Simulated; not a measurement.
# Li4Mn4O8, a composed functional: a self-consistent calculation at fixed positions

Program: an electronic-structure code (development build), plane waves with its own PAW datasets. The cell matches entry 1513963 of the Crystallography Open Database, at 0.975 times its volume per atom.

## Input

Lengths are in Å, energies in eV and positions fractional. Keys for the starting density, mixing and convergence are left out.

```yaml
crystal:
  lattice:
    - [-2.80173248, 2.80173248, 4.58261567]
    - [2.80173248, -2.80173248, 4.58261567]
    - [2.80173248, 2.80173248, -4.58261567]
  atoms:
    - { symbol: Li, position: [0.5, 0.5, 0.0] }
    - { symbol: Li, position: [0.5, 0.0, 0.0] }
    - { symbol: Li, position: [0.0, 0.5, 0.5] }
    - { symbol: Li, position: [0.5, 0.5, 0.5] }
    - { symbol: Mn, position: [0.0, 0.0, 0.0] }
    - { symbol: Mn, position: [0.0, 0.5, 0.0] }
    - { symbol: Mn, position: [0.5, 0.0, 0.5] }
    - { symbol: Mn, position: [0.0, 0.0, 0.5] }
    - { symbol: O, position: [0.769, 0.252, 0.517] }
    - { symbol: O, position: [0.252, 0.235, 0.483] }
    - { symbol: O, position: [0.235, 0.252, 0.983] }
    - { symbol: O, position: [0.252, 0.769, 0.017] }
    - { symbol: O, position: [0.231, 0.748, 0.483] }
    - { symbol: O, position: [0.748, 0.231, 0.983] }
    - { symbol: O, position: [0.765, 0.748, 0.017] }
    - { symbol: O, position: [0.748, 0.765, 0.517] }
kpoints:
  mp_grid: { grid: [4, 4, 5], shift: [0.0, 0.0, 0.0] }
magnetization:
  spin_polarized: false
scf:
  occupations: { method: tetrahedron }
  lower_state_search: "off"
hamiltonian:
  pseudopotentials: { kind: paw }
  xc: { exchange: { b88: 0.79, pbe: 0.21 }, correlation: pbesol }
basis:
  ecutwfc: 420
```

## Result

- Free energy: -21017.3747 eV per cell, -1313.5859 eV per atom (its zero depends on the PAW datasets)
- Valence electrons: 120
- k-points at the start of the run: 27
- Spin: not polarised

Electrons near each atom are the smooth valence density's integral over a sphere (radii in Å: Li 1.40, Mn 1.40, O 0.95). The spheres may overlap, only waves up to 11 Å⁻¹ are summed, and the values aren't ionic charges.

| Atom | Electrons |
|---|---|
| Li 1 | 3.39 |
| Li 2 | 3.39 |
| Li 3 | 3.39 |
| Li 4 | 3.39 |
| Mn 5 | 15.36 |
| Mn 6 | 15.36 |
| Mn 7 | 15.36 |
| Mn 8 | 15.36 |
| O 9 | 5.70 |
| O 10 | 5.70 |
| O 11 | 5.70 |
| O 12 | 5.70 |
| O 13 | 5.70 |
| O 14 | 5.70 |
| O 15 | 5.70 |
| O 16 | 5.70 |

Long-wave Fourier components of the smooth valence density, as its integral over the cell times exp(-iG·r), in electrons:

| h k l | d, Å | Re | Im |
|---|---|---|---|
| 0 1 0 | 4.781 | 22.6 | 0.00 |
| 0 1 -1 | 4.781 | -22.6 | 0.00 |
| 1 0 0 | 4.781 | 22.6 | 0.00 |
| 1 0 -1 | 4.781 | 22.6 | 0.00 |
| 2 0 -1 | 2.997 | -0.11 | 0.00 |
| 0 2 -1 | 2.997 | 0.11 | 0.00 |
| 1 1 0 | 2.997 | -0.11 | 0.00 |
| 1 1 -2 | 2.997 | 0.11 | 0.00 |
| 1 -1 1 | 2.802 | -0.37 | 0.00 |
| 1 -1 -1 | 2.802 | 0.37 | 0.00 |
| 1 2 -2 | 2.682 | 18.1 | 0.00 |
| 1 2 -1 | 2.682 | 18.1 | 0.00 |
| 2 1 -2 | 2.682 | 18.1 | 0.00 |
| 2 1 -1 | 2.682 | -18.1 | 0.00 |

This state isn't known to be the ground state.
